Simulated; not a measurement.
# Li2B2O4, a composed functional: a self-consistent calculation at fixed positions

Program: an electronic-structure code (development build), plane waves with its own PAW datasets. The cell is strained, with displaced atoms. It was generated, and needn't be a real material.

## Input

Lengths are in Å, energies in eV and positions fractional. Keys for the starting density, mixing and convergence are left out.

```yaml
crystal:
  lattice:
    - [-0.020063, 4.401192, 0.005383]
    - [4.31351, -0.020063, 0.055786]
    - [2.103441, 2.186388, -3.298175]
  atoms:
    - { symbol: Li, position: [0.570146, 0.494086, 0.994843] }
    - { symbol: Li, position: [0.277573, 0.746946, 0.488609] }
    - { symbol: B, position: [0.027847, 0.017416, 0.952219] }
    - { symbol: B, position: [0.767437, 0.252006, 0.473726] }
    - { symbol: O, position: [0.397557, 0.311262, 0.740132] }
    - { symbol: O, position: [0.750842, 0.115227, 0.231337] }
    - { symbol: O, position: [0.855421, 0.985719, 0.765794] }
    - { symbol: O, position: [0.034719, 0.659997, 0.208089] }
kpoints:
  mp_grid: { grid: [3, 3, 4], shift: [0, 0, 0] }
magnetization:
  spin_polarized: false
scf:
  occupations: { method: fermi_dirac, width: 0.016 }
hamiltonian:
  pseudopotentials: { kind: paw }
  xc:
    exchange: pbe
    correlation: pbe
    exx: [{ coeff: 0.189, omega: 0.757 }, { coeff: 0.078 }]
basis:
  ecutwfc: 420
```

## Result

The hybrid ran on the mesh above. Its free energy and density were then corrected to a 5×5×5 mesh, by adding the change that a PBE run showed between the two meshes.

- Free energy: -2998.5373 eV per cell, -374.8172 eV per atom (its zero depends on the PAW datasets)
- Valence electrons: 36
- k-points at the start of the run: 19
- Spin: not polarised

Electrons near each atom are the smooth valence density's integral over a sphere (radii in Å: Li 1.40, B 1.15, O 0.95). The spheres may overlap, only waves up to 11 Å⁻¹ are summed, and the values aren't ionic charges.

| Atom | Electrons |
|---|---|
| Li 1 | 3.41 |
| Li 2 | 3.25 |
| B 3 | 4.91 |
| B 4 | 4.18 |
| O 5 | 5.86 |
| O 6 | 5.99 |
| O 7 | 6.00 |
| O 8 | 5.92 |

Long-wave Fourier components of the smooth valence density, as the integral over the cell of the density times exp(-iG·r), in electrons:

| h k l | d, Å | Re | Im |
|---|---|---|---|
| 1 0 0 | 3.676 | 3.39 | 4.95 |
| 1 0 1 | 3.667 | 4.75 | -3.28 |
| 0 1 0 | 3.663 | 3.53 | -2.91 |
| 0 1 1 | 3.577 | 4.65 | 2.47 |
| 0 0 1 | 3.328 | 2.00 | 0.22 |
| 1 -1 0 | 3.095 | 0.63 | 0.73 |
| 1 1 1 | 3.066 | -0.53 | 0.85 |
| 1 -1 1 | 2.285 | 2.82 | 9.80 |
| 1 1 0 | 2.278 | 6.61 | 11.6 |
| 1 -1 -1 | 2.248 | 3.75 | -11.9 |
| 1 1 2 | 2.232 | 4.11 | -11.5 |
| 2 0 1 | 2.200 | -4.11 | -1.37 |
| 0 2 1 | 2.156 | -4.91 | 1.09 |
| 0 1 -1 | 1.994 | -3.92 | -1.86 |

This state isn't known to be the ground state.
